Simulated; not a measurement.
# Sr2Pd2Pb2, r2SCAN: a self-consistent calculation at fixed positions

Program: an electronic-structure code (development build), plane waves with its own PAW datasets. The cell is a known structure type with other elements put in, at an estimated volume. It was generated, and needn't be a real material.

## Input

Lengths are in Å, energies in eV and positions fractional. Keys for the starting density, mixing and convergence are left out.

```yaml
crystal:
  lattice:
    - [2.3819943, 4.12573327, 0.0]
    - [-2.3819943, 4.12573327, 0.0]
    - [0.0, 0.0, 8.62088304]
  atoms:
    - { symbol: Sr, position: [0.3333, 0.3334, 0.25] }
    - { symbol: Sr, position: [0.6666, 0.6667, 0.75] }
    - { symbol: Pd, position: [0.0, 0.0, 0.0] }
    - { symbol: Pd, position: [0.0, 0.0, 0.5] }
    - { symbol: Pb, position: [0.3333, 0.3334, 0.75] }
    - { symbol: Pb, position: [0.6666, 0.6667, 0.25] }
kpoints:
  mp_grid: { grid: [4, 4, 2], shift: [0.0, 0.0, 0.0] }
magnetization:
  spin_polarized: false
scf:
  occupations: { method: gaussian, width: 0.0833 }
  lower_state_search: "off"
hamiltonian:
  pseudopotentials: { kind: paw }
  xc: r2scan
basis:
  ecutwfc: 500
```

## Result

- Free energy: -44920.1355 eV per cell, -7486.6892 eV per atom (its zero depends on the PAW datasets)
- Energy extrapolated to zero smearing: -44920.1295 eV per cell
- Valence electrons: 84
- k-points at the start of the run: 14
- Spin: not polarised

Electrons near each atom are the smooth valence density's integral over a sphere (radii in Å: Sr 1.40, Pd 1.40, Pb 1.40). The spheres may overlap, only waves up to 11 Å⁻¹ are summed, and the values aren't ionic charges.

| Atom | Electrons |
|---|---|
| Sr 1 | 8.25 |
| Sr 2 | 8.25 |
| Pd 3 | 17.03 |
| Pd 4 | 17.03 |
| Pb 5 | 12.20 |
| Pb 6 | 12.20 |

Long-wave Fourier components of the smooth valence density, as its integral over the cell times exp(-iG·r), in electrons:

| h k l | d, Å | Re | Im |
|---|---|---|---|
| 0 0 2 | 4.310 | -4.11 | 0.00 |
| 0 1 0 | 4.126 | 12.5 | 0.01 |
| 1 0 0 | 4.126 | 12.5 | -0.01 |
| 1 1 0 | 4.126 | 12.5 | 0.00 |
| 0 1 1 | 3.721 | 5.84 | 0.00 |
| 0 1 -1 | 3.721 | -5.84 | 0.00 |
| 1 0 1 | 3.721 | 5.84 | 0.00 |
| 1 0 -1 | 3.721 | -5.84 | 0.00 |
| 1 1 1 | 3.721 | -5.84 | 0.00 |
| 1 1 -1 | 3.721 | 5.84 | 0.00 |
| 0 1 2 | 2.981 | 35.2 | 0.00 |
| 0 1 -2 | 2.981 | 35.2 | 0.00 |
| 1 0 2 | 2.981 | 35.2 | 0.00 |
| 1 0 -2 | 2.981 | 35.2 | 0.00 |

This state isn't known to be the ground state.
